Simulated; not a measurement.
# F6KTl2Mo, PBE: a self-consistent calculation at fixed positions

Program: an electronic-structure code (development build), plane waves with its own PAW datasets. The cell is disordered. It was generated, and needn't be a real material.

## Input

Lengths are in Å, energies in eV and positions fractional. Keys for the starting density, mixing and convergence are left out.

```yaml
crystal:
  lattice:
    - [6.05685, -0.907073, -0.269839]
    - [1.402508, 4.303394, 0.070419]
    - [0.073903, -0.174553, 6.706283]
  atoms:
    - { symbol: F, position: [0.689676, 0.796671, 0.347248] }
    - { symbol: F, position: [0.17922, 0.506265, 0.144932] }
    - { symbol: F, position: [0.887894, 0.937454, 0.545075] }
    - { symbol: F, position: [0.56087, 0.7704, 0.92229] }
    - { symbol: F, position: [0.988408, 0.752575, 0.309879] }
    - { symbol: F, position: [0.486625, 0.488654, 0.090571] }
    - { symbol: K, position: [0.295286, 0.249287, 0.726858] }
    - { symbol: Tl, position: [0.926942, 0.897162, 0.957152] }
    - { symbol: Tl, position: [0.314321, 0.982237, 0.237383] }
    - { symbol: Mo, position: [0.760384, 0.471882, 0.641952] }
kpoints:
  mp_grid: { grid: [3, 4, 3], shift: [0.5, 0.5, 0.5] }
magnetization:
  spin_polarized: true
scf:
  occupations: { method: fermi_dirac }
hamiltonian:
  pseudopotentials: { kind: paw }
  xc: pbe
basis:
  ecutwfc: 420
```

## Result

- Free energy: -34220.1440 eV per cell, -3422.0144 eV per atom (its zero depends on the PAW datasets)
- Energy extrapolated to zero smearing: -34220.0783 eV per cell
- Valence electrons: 91
- k-points at the start of the run: 18
- Spin: collinear
- Total spin moment of the cell: about 3.1 μB

Electrons near each atom are the smooth valence density's integral over a sphere (radii in Å: F 0.96, K 1.40, Tl 1.40, Mo 1.40). The spheres may overlap, only waves up to 11 Å⁻¹ are summed, and the values aren't ionic charges. The spin moments are the program's own, from other spheres that don't overlap.

| Atom | Electrons | Spin moment, μB |
|---|---|---|
| F 1 | 6.64 | -0.12 |
| F 2 | 6.63 | -0.30 |
| F 3 | 6.64 | -0.05 |
| F 4 | 6.64 | -0.06 |
| F 5 | 6.61 | -0.41 |
| F 6 | 6.60 | -0.32 |
| K 7 | 7.84 | 0.03 |
| Tl 8 | 11.20 | 0.01 |
| Tl 9 | 11.19 | -0.03 |
| Mo 10 | 12.09 | 2.88 |

Long-wave Fourier components of the smooth valence density, as its integral over the cell times exp(-iG·r), in electrons:

| h k l | d, Å | Re | Im |
|---|---|---|---|
| 0 0 1 | 6.706 | 5.96 | -6.92 |
| 1 0 0 | 6.044 | 3.36 | 6.37 |
| 1 0 -1 | 4.555 | 6.82 | -12.3 |
| 0 1 0 | 4.465 | 2.83 | 19.0 |
| 1 0 1 | 4.427 | -20.1 | -10.8 |
| 1 1 0 | 3.912 | -6.36 | 3.75 |
| 0 1 -1 | 3.718 | -15.1 | 9.16 |
| 0 1 1 | 3.715 | 11.7 | -1.04 |
| 1 1 -1 | 3.408 | -1.07 | 2.26 |
| 0 0 2 | 3.353 | -5.40 | -6.82 |
| 1 1 1 | 3.351 | 11.5 | 5.76 |
| 1 -1 0 | 3.338 | 22.0 | -7.57 |
| 2 0 0 | 3.022 | -4.18 | 9.37 |
| 1 -1 -1 | 3.007 | 3.22 | 3.50 |

This state isn't known to be the ground state.
